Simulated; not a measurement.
# Ba2Ti2O6, r2SCAN: a self-consistent calculation at fixed positions

Program: an electronic-structure code (development build), plane waves with its own PAW datasets. The cell matches entry 1542140 of the Crystallography Open Database, at 0.963 times its volume per atom.

## Input

Lengths are in Å, energies in eV and positions fractional. Keys for the starting density, mixing and convergence are left out.

```yaml
crystal:
  lattice:
    - [3.94597337, 0.0, 0.0]
    - [0.0, 3.94597337, 0.0]
    - [0.0, 0.0, 7.89194674]
  atoms:
    - { symbol: Ba, position: [0.0, 0.0, 0.0] }
    - { symbol: Ba, position: [0.0, 0.0, 0.5] }
    - { symbol: Ti, position: [0.5, 0.5, 0.25] }
    - { symbol: Ti, position: [0.5, 0.5, 0.75] }
    - { symbol: O, position: [0.0, 0.5, 0.25] }
    - { symbol: O, position: [0.0, 0.5, 0.75] }
    - { symbol: O, position: [0.5, 0.0, 0.25] }
    - { symbol: O, position: [0.5, 0.0, 0.75] }
    - { symbol: O, position: [0.5, 0.5, 0.0] }
    - { symbol: O, position: [0.5, 0.5, 0.5] }
kpoints:
  mp_grid: { grid: [5, 5, 3], shift: [0.0, 0.0, 0.5] }
magnetization:
  spin_polarized: true
scf:
  occupations: { method: fermi_dirac }
hamiltonian:
  pseudopotentials: { kind: paw }
  xc: r2scan
basis:
  ecutwfc: 500
```

## Result

- Free energy: -20367.4866 eV per cell, -2036.7487 eV per atom (its zero depends on the PAW datasets)
- Energy extrapolated to zero smearing: -20367.4866 eV per cell
- Valence electrons: 80
- k-points at the start of the run: 12
- Spin: collinear, with every site's spin moment under 0.01 μB

Electrons near each atom are the smooth valence density's integral over a sphere (radii in Å: Ba 1.40, Ti 1.40, O 0.95). The spheres may overlap, only waves up to 11 Å⁻¹ are summed, and the values aren't ionic charges.

| Atom | Electrons |
|---|---|
| Ba 1 | 7.47 |
| Ba 2 | 7.47 |
| Ti 3 | 11.86 |
| Ti 4 | 11.86 |
| O 5 | 5.77 |
| O 6 | 5.77 |
| O 7 | 5.77 |
| O 8 | 5.77 |
| O 9 | 5.77 |
| O 10 | 5.77 |

Long-wave Fourier components of the smooth valence density, as its integral over the cell times exp(-iG·r), in electrons:

| h k l | d, Å | Re | Im |
|---|---|---|---|
| 0 0 2 | 3.946 | -17.0 | 0.00 |
| 0 1 0 | 3.946 | -17.0 | 0.00 |
| 1 0 0 | 3.946 | -17.0 | 0.00 |
| 0 1 2 | 2.790 | 10.7 | 0.00 |
| 0 1 -2 | 2.790 | 10.7 | 0.00 |
| 1 0 2 | 2.790 | 10.7 | 0.00 |
| 1 0 -2 | 2.790 | 10.7 | 0.00 |
| 1 1 0 | 2.790 | 10.7 | 0.00 |
| 1 -1 0 | 2.790 | 10.7 | 0.00 |
| 1 1 2 | 2.278 | 13.9 | 0.00 |
| 1 1 -2 | 2.278 | 13.9 | 0.00 |
| 1 -1 2 | 2.278 | 13.9 | 0.00 |
| 1 -1 -2 | 2.278 | 13.9 | 0.00 |
| 0 0 4 | 1.973 | 29.1 | 0.00 |

This state isn't known to be the ground state.
